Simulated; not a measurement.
# W4Ge8, PBE: a self-consistent calculation at fixed positions

Program: an electronic-structure code (development build), plane waves with its own PAW datasets. The cell is strained, with displaced atoms. It was generated, and needn't be a real material.

## Input

Lengths are in Å, energies in eV and positions fractional. Keys for the starting density, mixing and convergence are left out.

```yaml
crystal:
  lattice:
    - [1.586433, 4.765225, 4.232514]
    - [6.387172, 0.012104, -0.02894]
    - [1.619258, 1.622625, -4.282938]
  atoms:
    - { symbol: W, position: [0.005628, 0.999122, 0.998908] }
    - { symbol: W, position: [0.996841, 0.494792, 0.000144] }
    - { symbol: W, position: [0.504063, 0.244705, 0.505006] }
    - { symbol: W, position: [0.488982, 0.757857, 0.483466] }
    - { symbol: Ge, position: [0.165018, 0.080849, 0.50181] }
    - { symbol: Ge, position: [0.16657, 0.573587, 0.497917] }
    - { symbol: Ge, position: [0.660872, 0.32737, 0.991768] }
    - { symbol: Ge, position: [0.658723, 0.835568, 0.002166] }
    - { symbol: Ge, position: [0.339516, 0.161518, 0.000776] }
    - { symbol: Ge, position: [0.342986, 0.65614, 0.010488] }
    - { symbol: Ge, position: [0.830879, 0.420085, 0.511874] }
    - { symbol: Ge, position: [0.824342, 0.917315, 0.509387] }
kpoints:
  mp_grid: { grid: [3, 3, 4], shift: [0.0, 0.5, 0.5] }
magnetization:
  spin_polarized: false
scf:
  occupations: { method: fermi_dirac }
  lower_state_search: "off"
hamiltonian:
  pseudopotentials: { kind: paw }
  xc: pbe
basis:
  ecutwfc: 420
```

## Result

- Free energy: -75896.9857 eV per cell, -6324.7488 eV per atom (its zero depends on the PAW datasets)
- Energy extrapolated to zero smearing: -75896.9194 eV per cell
- Valence electrons: 168
- k-points at the start of the run: 18
- Spin: not polarised

Electrons near each atom are the smooth valence density's integral over a sphere (radii in Å: W 1.40, Ge 1.40). The spheres may overlap, only waves up to 11 Å⁻¹ are summed, and the values aren't ionic charges.

| Atom | Electrons |
|---|---|
| W 1 | 12.66 |
| W 2 | 12.66 |
| W 3 | 12.79 |
| W 4 | 12.74 |
| Ge 5 | 13.41 |
| Ge 6 | 13.39 |
| Ge 7 | 13.43 |
| Ge 8 | 13.45 |
| Ge 9 | 13.53 |
| Ge 10 | 13.44 |
| Ge 11 | 13.44 |
| Ge 12 | 13.42 |

Long-wave Fourier components of the smooth valence density, as its integral over the cell times exp(-iG·r), in electrons:

| h k l | d, Å | Re | Im |
|---|---|---|---|
| 1 0 0 | 5.955 | -2.61 | -0.11 |
| 0 1 0 | 5.622 | 0.81 | -1.17 |
| 1 1 0 | 5.084 | -1.01 | -0.36 |
| 0 1 1 | 4.413 | 2.54 | -0.28 |
| 0 0 1 | 4.270 | 0.05 | 0.46 |
| 1 0 -1 | 4.266 | -4.16 | -1.77 |
| 1 -1 -1 | 3.712 | -1.31 | -0.47 |
| 1 -1 0 | 3.514 | -1.46 | 0.96 |
| 1 1 1 | 3.400 | 0.03 | -0.15 |
| 1 1 -1 | 3.154 | 1.52 | -0.25 |
| 2 1 0 | 3.129 | -1.69 | -1.86 |
| 0 2 1 | 3.000 | -11.6 | -0.02 |
| 1 0 1 | 3.000 | -12.4 | 1.30 |
| 2 0 -1 | 2.996 | 4.25 | 1.21 |

This state isn't known to be the ground state.
